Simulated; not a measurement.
# V, a composed functional: a self-consistent calculation at fixed positions

Program: an electronic-structure code (development build), plane waves with its own PAW datasets. The system is an isolated atom, molecule or cluster in a periodic box.

## Input

Lengths are in Å, energies in eV and positions fractional. Keys for the starting density, mixing and convergence are left out.

```yaml
crystal:
  lattice:
    - [11.635769, 0.0, 0.0]
    - [0.0, 10.987088, 0.0]
    - [0.0, 0.0, 10.818072]
  atoms:
    - { symbol: V, position: [0.659169, 0.19019, 0.148556] }
kpoints:
  mp_grid: { grid: [1, 1, 1], shift: [0.0, 0.0, 0.0] }
magnetization:
  spin_polarized: false
scf:
  occupations: { method: fermi_dirac }
  lower_state_search: "off"
hamiltonian:
  pseudopotentials: { kind: paw }
  xc: { exchange: r2scan, correlation: pbe }
basis:
  ecutwfc: 500
```

## Result

- Free energy: -2907.8061 eV per cell, -2907.8061 eV per atom (its zero depends on the PAW datasets)
- Energy extrapolated to zero smearing: -2907.4666 eV per cell
- Valence electrons: 13
- k-points at the start of the run: 1
- Spin: not polarised

Electrons near each atom are the smooth valence density's integral over a sphere (radii in Å: V 1.40). The spheres may overlap, only waves up to 11 Å⁻¹ are summed, and the values aren't ionic charges.

| Atom | Electrons |
|---|---|
| V 1 | 11.36 |

Long-wave Fourier components of the smooth valence density, as its integral over the cell times exp(-iG·r), in electrons:

| h k l | d, Å | Re | Im |
|---|---|---|---|
| 1 0 0 | 11.636 | -6.72 | 10.5 |
| 0 1 0 | 10.987 | 4.54 | -11.5 |
| 0 0 1 | 10.818 | 7.35 | -9.93 |
| 1 1 0 | 7.989 | 6.95 | 9.64 |
| 1 -1 0 | 7.989 | -11.7 | -2.30 |
| 1 0 1 | 7.923 | 4.21 | 11.1 |
| 1 0 -1 | 7.923 | -11.8 | 0.79 |
| 0 1 1 | 7.709 | -6.25 | -10.0 |
| 0 1 -1 | 7.709 | 11.4 | -3.06 |
| 1 1 1 | 6.426 | 11.4 | 0.15 |
| 1 1 -1 | 6.426 | -3.46 | 10.8 |
| 1 -1 1 | 6.426 | -8.41 | 7.66 |
| 1 -1 -1 | 6.426 | -4.87 | -10.3 |
| 2 0 0 | 5.818 | -4.62 | -10.1 |

A later search on this cell and these settings reached a state 877 meV per atom lower, so the state above isn't the ground state.
